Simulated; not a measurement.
# Ir5Hf2, PBE: a self-consistent calculation at fixed positions

Program: an electronic-structure code (development build), plane waves with its own PAW datasets. The cell is a crystal's, with a point defect. It was generated, and needn't be a real material.

## Input

Lengths are in Å, energies in eV and positions fractional. Keys for the starting density, mixing and convergence are left out.

```yaml
crystal:
  lattice:
    - [7.920559, 0.153949, -0.115404]
    - [0.076974, 3.78226, 0.048168]
    - [-0.057702, 0.048168, 3.888596]
  atoms:
    - { symbol: Ir, position: [0.493806, 0.491621, 0.51145] }
    - { symbol: Ir, position: [0.257884, 0.999889, 0.5227] }
    - { symbol: Ir, position: [0.740198, 0.968671, 0.512915] }
    - { symbol: Ir, position: [0.245396, 0.514185, 0.016152] }
    - { symbol: Ir, position: [0.742541, 0.435878, 0.02802] }
    - { symbol: Hf, position: [0.001532, 0.015587, 0.980939] }
    - { symbol: Hf, position: [0.490377, 0.007432, 0.996332] }
kpoints:
  mp_grid: { grid: [3, 5, 5], shift: [0.5, 0.5, 0.5] }
magnetization:
  spin_polarized: false
scf:
  occupations: { method: fermi_dirac }
  lower_state_search: "off"
hamiltonian:
  pseudopotentials: { kind: paw }
  xc: pbe
basis:
  ecutwfc: 420
```

## Result

- Free energy: -91121.7417 eV per cell, -13017.3917 eV per atom (its zero depends on the PAW datasets)
- Energy extrapolated to zero smearing: -91121.6543 eV per cell
- Valence electrons: 137
- k-points at the start of the run: 38
- Spin: not polarised

Electrons near each atom are the smooth valence density's integral over a sphere (radii in Å: Ir 1.40, Hf 1.40). The spheres may overlap, only waves up to 11 Å⁻¹ are summed, and the values aren't ionic charges.

| Atom | Electrons |
|---|---|
| Ir 1 | 16.37 |
| Ir 2 | 16.28 |
| Ir 3 | 16.17 |
| Ir 4 | 16.26 |
| Ir 5 | 16.24 |
| Hf 6 | 24.13 |
| Hf 7 | 24.62 |

Long-wave Fourier components of the smooth valence density, as its integral over the cell times exp(-iG·r), in electrons:

| h k l | d, Å | Re | Im |
|---|---|---|---|
| 1 0 0 | 7.913 | -17.6 | -2.33 |
| 2 0 0 | 3.957 | 3.49 | 0.85 |
| 0 0 1 | 3.886 | 27.7 | 3.12 |
| 0 1 0 | 3.779 | 28.3 | -4.82 |
| 1 0 -1 | 3.531 | 10.6 | -2.03 |
| 1 1 0 | 3.465 | 13.1 | -0.51 |
| 1 0 1 | 3.447 | 13.6 | -0.16 |
| 1 -1 0 | 3.358 | 6.61 | 0.02 |
| 2 0 -1 | 2.815 | 24.0 | -3.74 |
| 2 1 0 | 2.790 | 23.1 | 0.23 |
| 0 1 1 | 2.745 | 6.12 | -0.30 |
| 2 0 1 | 2.732 | 23.0 | 3.26 |
| 2 -1 0 | 2.679 | 22.4 | 3.85 |
| 0 1 -1 | 2.675 | 7.17 | -12.2 |

This state isn't known to be the ground state.
